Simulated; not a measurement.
# Dy3Sn4Li4, PBE: a self-consistent calculation at fixed positions

Program: an electronic-structure code (development build), plane waves with its own PAW datasets. The cell is a known structure type with other elements put in, at an estimated volume. It was generated, and needn't be a real material.

## Input

Lengths are in Å, energies in eV and positions fractional. Keys for the starting density, mixing and convergence are left out.

```yaml
crystal:
  lattice:
    - [0.0, 7.04990629, 0.0]
    - [4.57849442, 0.0, 0.0]
    - [2.28924721, 3.52495265, -7.60414729]
  atoms:
    - { symbol: Dy, position: [0.0, 0.0, 0.0], spin: 5.0 }
    - { symbol: Dy, position: [0.36801, 0.86801, 0.26398], spin: 5.0 }
    - { symbol: Dy, position: [0.63199, 0.13199, 0.73602], spin: 5.0 }
    - { symbol: Sn, position: [0.68346, 0.5, 0.0], spin: 0.0 }
    - { symbol: Sn, position: [0.31654, 0.5, 0.0], spin: 0.0 }
    - { symbol: Sn, position: [0.21324, 0.21324, 0.57352], spin: 0.0 }
    - { symbol: Sn, position: [0.78676, 0.78676, 0.42648], spin: 0.0 }
    - { symbol: Li, position: [0.6407, 0.3298, 0.3404], spin: 0.0 }
    - { symbol: Li, position: [0.0189, 0.3298, 0.3404], spin: 0.0 }
    - { symbol: Li, position: [0.3593, 0.6702, 0.6596], spin: 0.0 }
    - { symbol: Li, position: [0.9811, 0.6702, 0.6596], spin: 0.0 }
kpoints:
  mp_grid: { grid: [3, 4, 3], shift: [0.0, 0.0, 0.5] }
magnetization:
  spin_polarized: true
scf:
  occupations: { method: fermi_dirac }
hamiltonian:
  pseudopotentials: { kind: paw }
  xc: pbe
basis:
  ecutwfc: 420
```

## Result

- Free energy: -56738.0722 eV per cell, -5158.0066 eV per atom (its zero depends on the PAW datasets)
- Energy extrapolated to zero smearing: -56737.7981 eV per cell
- Valence electrons: 128
- k-points at the start of the run: 19 (the crystal's symmetry wasn't imposed)
- Spin: collinear
- Total spin moment of the cell: about 14.2 μB

Electrons near each atom are the smooth valence density's integral over a sphere (radii in Å: Dy 1.40, Sn 1.40, Li 1.40). The spheres may overlap, only waves up to 11 Å⁻¹ are summed, and the values aren't ionic charges. The spin moments are the program's own, from other spheres that don't overlap.

| Atom | Electrons | Spin moment, μB |
|---|---|---|
| Dy 1 | 17.73 | 4.69 |
| Dy 2 | 17.74 | 4.68 |
| Dy 3 | 17.74 | 4.68 |
| Sn 4 | 12.48 | -0.01 |
| Sn 5 | 12.48 | -0.01 |
| Sn 6 | 12.37 | -0.01 |
| Sn 7 | 12.37 | -0.01 |
| Li 8 | 2.89 | 0.00 |
| Li 9 | 2.89 | 0.00 |
| Li 10 | 2.89 | 0.00 |
| Li 11 | 2.89 | 0.00 |

Long-wave Fourier components of the smooth valence density, as its integral over the cell times exp(-iG·r), in electrons:

| h k l | d, Å | Re | Im |
|---|---|---|---|
| 0 0 1 | 7.604 | 11.8 | 0.00 |
| 1 0 0 | 6.396 | -8.59 | 0.00 |
| 1 0 1 | 6.396 | -8.60 | 0.00 |
| 0 1 0 | 4.384 | 15.8 | 0.00 |
| 0 1 1 | 4.384 | 15.8 | 0.00 |
| 1 0 -1 | 4.116 | 14.3 | 0.00 |
| 1 0 2 | 4.116 | 14.3 | 0.00 |
| 1 1 1 | 3.840 | 9.94 | 0.00 |
| 1 -1 0 | 3.840 | 9.94 | 0.00 |
| 0 0 2 | 3.802 | 13.7 | 0.00 |
| 2 0 1 | 3.525 | 41.9 | 0.00 |
| 1 1 0 | 3.428 | 8.79 | 0.00 |
| 1 -1 -1 | 3.428 | 8.79 | 0.00 |
| 1 1 2 | 3.428 | 8.79 | 0.00 |

This state isn't known to be the ground state. An open f shell has many self-consistent states, and a run often ends in a higher one.
